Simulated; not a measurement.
# Mg3Pr, PBEsol: a self-consistent calculation at fixed positions

Program: an electronic-structure code (development build), plane waves with its own PAW datasets. The cell is a known structure type with other elements put in, at an estimated volume. It was generated, and needn't be a real material.

## Input

Lengths are in Å, energies in eV and positions fractional. Keys for the starting density, mixing and convergence are left out.

```yaml
crystal:
  lattice:
    - [0.0, 3.646644, 3.646644]
    - [3.646644, 0.0, 3.646644]
    - [3.646644, 3.646644, 0.0]
  atoms:
    - { symbol: Mg, position: [0.5, 0.5, 0.5] }
    - { symbol: Mg, position: [0.25, 0.25, 0.25] }
    - { symbol: Mg, position: [0.75, 0.75, 0.75] }
    - { symbol: Pr, position: [0.0, 0.0, 0.0] }
kpoints:
  mp_grid: { grid: [4, 4, 4], shift: [0.0, 0.0, 0.0] }
magnetization:
  spin_polarized: false
scf:
  occupations: { method: fermi_dirac }
  lower_state_search: "off"
hamiltonian:
  pseudopotentials: { kind: paw }
  xc: pbesol
basis:
  ecutwfc: 420
```

## Result

- Free energy: -12577.3834 eV per cell, -3144.3458 eV per atom (its zero depends on the PAW datasets)
- Energy extrapolated to zero smearing: -12577.1370 eV per cell
- Valence electrons: 43
- k-points at the start of the run: 8
- Spin: not polarised

Electrons near each atom are the smooth valence density's integral over a sphere (radii in Å: Mg 1.40, Pr 1.40). The spheres may overlap, only waves up to 11 Å⁻¹ are summed, and the values aren't ionic charges.

| Atom | Electrons |
|---|---|
| Mg 1 | 8.91 |
| Mg 2 | 8.98 |
| Mg 3 | 8.98 |
| Pr 4 | 10.52 |

Long-wave Fourier components of the smooth valence density, as its integral over the cell times exp(-iG·r), in electrons:

| h k l | d, Å | Re | Im |
|---|---|---|---|
| 1 1 0 | 3.647 | -0.64 | 0.00 |
| 0 1 1 | 3.647 | -0.64 | 0.00 |
| 1 0 1 | 3.647 | -0.64 | 0.00 |
| 1 -1 0 | 2.579 | 24.1 | 0.00 |
| 0 1 -1 | 2.579 | 24.1 | 0.00 |
| 1 0 -1 | 2.579 | 24.1 | 0.00 |
| 1 2 1 | 2.579 | 24.1 | 0.00 |
| 2 1 1 | 2.579 | 24.1 | 0.00 |
| 1 1 2 | 2.579 | 24.1 | 0.00 |
| 0 2 1 | 2.199 | -2.86 | 0.00 |
| 1 2 0 | 2.199 | -2.86 | 0.00 |
| 1 -1 1 | 2.199 | -2.86 | 0.00 |
| 1 -1 -1 | 2.199 | -2.86 | 0.00 |
| 2 0 1 | 2.199 | -2.86 | 0.00 |

This state isn't known to be the ground state.
